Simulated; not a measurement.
# O12Co4Ba4, PBE +U: a self-consistent calculation at fixed positions

Program: an electronic-structure code (development build), plane waves with its own PAW datasets. The cell matches entry 1520993 of the Crystallography Open Database, at 0.968 times its volume per atom.

## Input

Lengths are in Å, energies in eV and positions fractional. Keys for the starting density, mixing and convergence are left out.

```yaml
crystal:
  lattice:
    - [5.58387397, 0.0, 0.0]
    - [-5.58387397, 9.67154668, 0.0]
    - [0.0, 0.0, 4.70054368]
  atoms:
    - { symbol: O, position: [0.2964, 0.0741, 0.5] }
    - { symbol: O, position: [0.2964, 0.5741, 0.5] }
    - { symbol: O, position: [0.8518, 0.3518, 0.5] }
    - { symbol: O, position: [0.8518, 0.8518, 0.5] }
    - { symbol: O, position: [0.8518, 0.0741, 0.5] }
    - { symbol: O, position: [0.8518, 0.5741, 0.5] }
    - { symbol: Co, position: [0.0, 0.0, 0.25594], spin: 3.0 }
    - { symbol: Co, position: [0.0, 0.5, 0.25594], spin: 3.0 }
    - { symbol: Co, position: [0.0, 0.0, 0.74406], spin: 3.0 }
    - { symbol: Co, position: [0.0, 0.5, 0.74406], spin: 3.0 }
    - { symbol: Ba, position: [0.3333, 0.33335, 0.5] }
    - { symbol: Ba, position: [0.3333, 0.83335, 0.5] }
    - { symbol: Ba, position: [0.6667, 0.16665, 0.0] }
    - { symbol: Ba, position: [0.6667, 0.66665, 0.0] }
    - { symbol: O, position: [0.7036, 0.4259, 0.0] }
    - { symbol: O, position: [0.7036, 0.9259, 0.0] }
    - { symbol: O, position: [0.1482, 0.1482, 0.0] }
    - { symbol: O, position: [0.1482, 0.6482, 0.0] }
    - { symbol: O, position: [0.1482, 0.4259, 0.0] }
    - { symbol: O, position: [0.1482, 0.9259, 0.0] }
kpoints:
  mp_grid: { grid: [4, 2, 4], shift: [0.0, 0.0, 0.0] }
magnetization:
  spin_polarized: true
scf:
  occupations: { method: fermi_dirac }
hamiltonian:
  pseudopotentials: { kind: paw }
  xc: pbe
  hubbard:
    projectors: all-electron-ortho-atomic
    sites: [{ species: Co, l: d, u_eff: 2.41 }]
basis:
  ecutwfc: 420
```

## Result

- Free energy: -51111.4295 eV per cell, -2555.5715 eV per atom (its zero depends on the PAW datasets)
- Energy extrapolated to zero smearing: -51111.3157 eV per cell
- Valence electrons: 180
- k-points at the start of the run: 20 (the crystal's symmetry wasn't imposed)
- Spin: collinear
- Total spin moment of the cell: about 3.9 μB

Electrons near each atom are the smooth valence density's integral over a sphere (radii in Å: O 0.95, Co 1.39, Ba 1.40). The spheres may overlap, only waves up to 11 Å⁻¹ are summed, and the values aren't ionic charges. The spin moments are the program's own, from other spheres that don't overlap.

| Atom | Electrons | Spin moment, μB |
|---|---|---|
| O 1 | 5.70 | 0.08 |
| O 2 | 5.70 | 0.08 |
| O 3 | 5.70 | 0.08 |
| O 4 | 5.70 | 0.08 |
| O 5 | 5.70 | 0.08 |
| O 6 | 5.70 | 0.08 |
| Co 7 | 18.74 | 0.61 |
| Co 8 | 18.74 | 0.61 |
| Co 9 | 18.71 | 0.81 |
| Co 10 | 18.71 | 0.81 |
| Ba 11 | 7.38 | 0.01 |
| Ba 12 | 7.38 | 0.01 |
| Ba 13 | 7.37 | 0.01 |
| Ba 14 | 7.37 | 0.01 |
| O 15 | 5.67 | 0.05 |
| O 16 | 5.67 | 0.05 |
| O 17 | 5.67 | 0.05 |
| O 18 | 5.67 | 0.05 |
| O 19 | 5.67 | 0.05 |
| O 20 | 5.67 | 0.05 |

Long-wave Fourier components of the smooth valence density, as its integral over the cell times exp(-iG·r), in electrons:

| h k l | d, Å | Re | Im |
|---|---|---|---|
| 1 0 0 | 4.836 | 66.0 | -0.01 |
| 1 -2 0 | 4.836 | 66.0 | 0.01 |
| 0 2 0 | 4.836 | 66.0 | 0.01 |
| 0 0 1 | 4.700 | -2.13 | -0.03 |
| 1 0 1 | 3.371 | -1.97 | 2.04 |
| 1 0 -1 | 3.371 | -1.97 | 2.11 |
| 1 -2 1 | 3.371 | -1.97 | -2.11 |
| 1 -2 -1 | 3.371 | -1.97 | -2.04 |
| 0 2 1 | 3.371 | -1.97 | -2.12 |
| 0 2 -1 | 3.371 | -1.97 | -2.04 |
| 2 -2 0 | 2.792 | 44.4 | 0.00 |
| 1 2 0 | 2.792 | 44.4 | 0.00 |
| 1 -4 0 | 2.792 | 44.4 | 0.00 |
| 2 0 0 | 2.418 | 18.4 | 0.00 |

This state isn't known to be the ground state.
